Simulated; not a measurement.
# S4K2Sc2, PBE: a self-consistent calculation at fixed positions

Program: an electronic-structure code (development build), plane waves with its own PAW datasets. The cell is a known structure type with other elements put in, then strained and with its atoms displaced. It was generated, and needn't be a real material.

## Input

Lengths are in Å, energies in eV and positions fractional. Keys for the starting density, mixing and convergence are left out.

```yaml
crystal:
  lattice:
    - [1.739035, 3.005579, -0.007476]
    - [-1.685638, 2.97475, 0.010656]
    - [-0.087924, 0.008903, 16.514847]
  atoms:
    - { symbol: S, position: [0.321341, 0.382206, 0.145034] }
    - { symbol: S, position: [0.661944, 0.746935, 0.65142] }
    - { symbol: S, position: [0.394121, 0.308226, 0.363811] }
    - { symbol: S, position: [0.825359, 0.602659, 0.858925] }
    - { symbol: K, position: [0.93753, 0.134949, 0.998905] }
    - { symbol: K, position: [0.97047, 0.103395, 0.500396] }
    - { symbol: Sc, position: [0.950857, 0.039398, 0.26349] }
    - { symbol: Sc, position: [0.036586, 0.998618, 0.754958] }
kpoints:
  mp_grid: { grid: [6, 6, 1], shift: [0.0, 0.5, 0.5] }
magnetization:
  spin_polarized: false
scf:
  occupations: { method: fermi_dirac }
  lower_state_search: "off"
hamiltonian:
  pseudopotentials: { kind: paw }
  xc: pbe
basis:
  ecutwfc: 420
```

## Result

- Free energy: -10965.8806 eV per cell, -1370.7351 eV per atom (its zero depends on the PAW datasets)
- Energy extrapolated to zero smearing: -10965.8667 eV per cell
- Valence electrons: 64
- k-points at the start of the run: 18
- Spin: not polarised

Electrons near each atom are the smooth valence density's integral over a sphere (radii in Å: S 1.32, K 1.40, Sc 1.40). The spheres may overlap, only waves up to 11 Å⁻¹ are summed, and the values aren't ionic charges.

| Atom | Electrons |
|---|---|
| S 1 | 5.27 |
| S 2 | 5.38 |
| S 3 | 5.46 |
| S 4 | 5.43 |
| K 5 | 7.93 |
| K 6 | 7.92 |
| Sc 7 | 9.58 |
| Sc 8 | 9.65 |

Long-wave Fourier components of the smooth valence density, as its integral over the cell times exp(-iG·r), in electrons:

| h k l | d, Å | Re | Im |
|---|---|---|---|
| 0 0 1 | 16.514 | -0.51 | 0.38 |
| 0 0 2 | 8.257 | -8.68 | 2.62 |
| 0 0 3 | 5.505 | 1.35 | -0.98 |
| 0 0 4 | 4.128 | 13.2 | -1.69 |
| 0 0 5 | 3.303 | -1.89 | 0.57 |
| 1 0 0 | 2.995 | 18.4 | 3.99 |
| 1 1 0 | 2.990 | 15.3 | -2.97 |
| 1 0 -1 | 2.951 | 5.10 | -1.91 |
| 0 1 0 | 2.949 | 14.6 | -8.28 |
| 1 1 1 | 2.943 | 7.23 | -2.63 |
| 1 0 1 | 2.942 | -1.78 | 3.12 |
| 1 1 -1 | 2.941 | -8.20 | 2.50 |
| 0 1 1 | 2.908 | -10.8 | 0.23 |
| 0 1 -1 | 2.898 | 5.19 | -1.34 |

This state isn't known to be the ground state.
